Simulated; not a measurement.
# Pa, PBE: a self-consistent calculation at fixed positions

Program: an electronic-structure code (development build), plane waves with its own PAW datasets. The cell matches entry 2310022 of the Crystallography Open Database, at 1.038 times its volume per atom.

## Input

Lengths are in Å, energies in eV and positions fractional. Keys for the starting density, mixing and convergence are left out.

```yaml
crystal:
  lattice:
    - [-1.986715, 1.986715, 1.638977]
    - [1.986715, -1.986715, 1.638977]
    - [1.986715, 1.986715, -1.638977]
  atoms:
    - { symbol: Pa, position: [0.0, 0.0, 0.0] }
kpoints:
  mp_grid: { grid: [7, 7, 6], shift: [0.0, 0.0, 0.5] }
magnetization:
  spin_polarized: false
scf:
  occupations: { method: methfessel_paxton, width: 0.0421 }
  lower_state_search: "off"
hamiltonian:
  pseudopotentials: { kind: paw }
  xc: pbe
basis:
  ecutwfc: 420
```

## Result

- Free energy: -13647.7636 eV per cell, -13647.7636 eV per atom (its zero depends on the PAW datasets)
- Energy extrapolated to zero smearing: -13647.7636 eV per cell
- Valence electrons: 13
- k-points at the start of the run: 84
- Spin: not polarised

Electrons near each atom are the smooth valence density's integral over a sphere (radii in Å: Pa 1.40). The spheres may overlap, only waves up to 11 Å⁻¹ are summed, and the values aren't ionic charges.

| Atom | Electrons |
|---|---|
| Pa 1 | 9.96 |

Long-wave Fourier components of the smooth valence density, as its integral over the cell times exp(-iG·r), in electrons:

| h k l | d, Å | Re | Im |
|---|---|---|---|
| 0 0 1 | 2.810 | 4.08 | 0.00 |
| 1 -1 0 | 2.810 | 4.09 | 0.00 |
| 0 1 0 | 2.529 | 3.20 | 0.00 |
| 0 1 -1 | 2.529 | 3.20 | 0.00 |
| 1 0 0 | 2.529 | 3.20 | 0.00 |
| 1 0 -1 | 2.529 | 3.20 | 0.00 |
| 1 -1 1 | 1.987 | 1.55 | 0.00 |
| 1 -1 -1 | 1.987 | 1.55 | 0.00 |
| 1 1 -1 | 1.639 | 0.62 | 0.00 |
| 0 1 1 | 1.562 | 0.39 | 0.00 |
| 0 1 -2 | 1.562 | 0.40 | 0.00 |
| 1 0 1 | 1.562 | 0.39 | 0.00 |
| 1 0 -2 | 1.562 | 0.40 | 0.00 |
| 1 -2 0 | 1.562 | 0.40 | 0.00 |

This state isn't known to be the ground state.
